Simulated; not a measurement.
# Pr2Zn2, r2SCAN: a self-consistent calculation at fixed positions

Program: an electronic-structure code (development build), plane waves with its own PAW datasets. The cell matches entry 1537619 of the Crystallography Open Database, at 1.043 times its volume per atom.

## Input

Lengths are in Å, energies in eV and positions fractional. Keys for the starting density, mixing and convergence are left out.

```yaml
crystal:
  lattice:
    - [7.48760587, 0.0, 0.0]
    - [0.0, 3.74380293, 0.0]
    - [0.0, 0.0, 3.74380293]
  atoms:
    - { symbol: Pr, position: [0.0, 0.0, 0.0] }
    - { symbol: Pr, position: [0.5, 0.0, 0.0] }
    - { symbol: Zn, position: [0.25, 0.5, 0.5] }
    - { symbol: Zn, position: [0.75, 0.5, 0.5] }
kpoints:
  mp_grid: { grid: [3, 5, 5], shift: [0.5, 0.5, 0.5] }
magnetization:
  spin_polarized: true
scf:
  occupations: { method: fermi_dirac }
hamiltonian:
  pseudopotentials: { kind: paw }
  xc: r2scan
basis:
  ecutwfc: 500
```

## Result

- Free energy: -20550.1127 eV per cell, -5137.5282 eV per atom (its zero depends on the PAW datasets)
- Energy extrapolated to zero smearing: -20550.0040 eV per cell
- Valence electrons: 50
- k-points at the start of the run: 12
- Spin: collinear
- Total spin moment of the cell: about 5.5 μB

Electrons near each atom are the smooth valence density's integral over a sphere (radii in Å: Pr 1.40, Zn 1.40). The spheres may overlap, only waves up to 11 Å⁻¹ are summed, and the values aren't ionic charges. The spin moments are the program's own, from other spheres that don't overlap.

| Atom | Electrons | Spin moment, μB |
|---|---|---|
| Pr 1 | 10.45 | 2.39 |
| Pr 2 | 10.45 | 2.39 |
| Zn 3 | 11.20 | 0.06 |
| Zn 4 | 11.20 | 0.06 |

Long-wave Fourier components of the smooth valence density, as its integral over the cell times exp(-iG·r), in electrons:

| h k l | d, Å | Re | Im |
|---|---|---|---|
| 2 0 0 | 3.744 | -4.33 | 0.00 |
| 0 0 1 | 3.744 | -4.33 | 0.00 |
| 0 1 0 | 3.744 | -4.33 | 0.00 |
| 2 0 1 | 2.647 | 24.9 | 0.00 |
| 2 0 -1 | 2.647 | 24.9 | 0.00 |
| 2 1 0 | 2.647 | 24.9 | 0.00 |
| 2 -1 0 | 2.647 | 24.9 | 0.00 |
| 0 1 1 | 2.647 | 24.9 | 0.00 |
| 0 1 -1 | 2.647 | 24.9 | 0.00 |
| 2 1 1 | 2.162 | -7.14 | 0.00 |
| 2 1 -1 | 2.162 | -7.14 | 0.00 |
| 2 -1 1 | 2.162 | -7.14 | 0.00 |
| 2 -1 -1 | 2.162 | -7.14 | 0.00 |
| 4 0 0 | 1.872 | 16.1 | 0.00 |

This state isn't known to be the ground state. An open f shell has many self-consistent states, and a run often ends in a higher one.
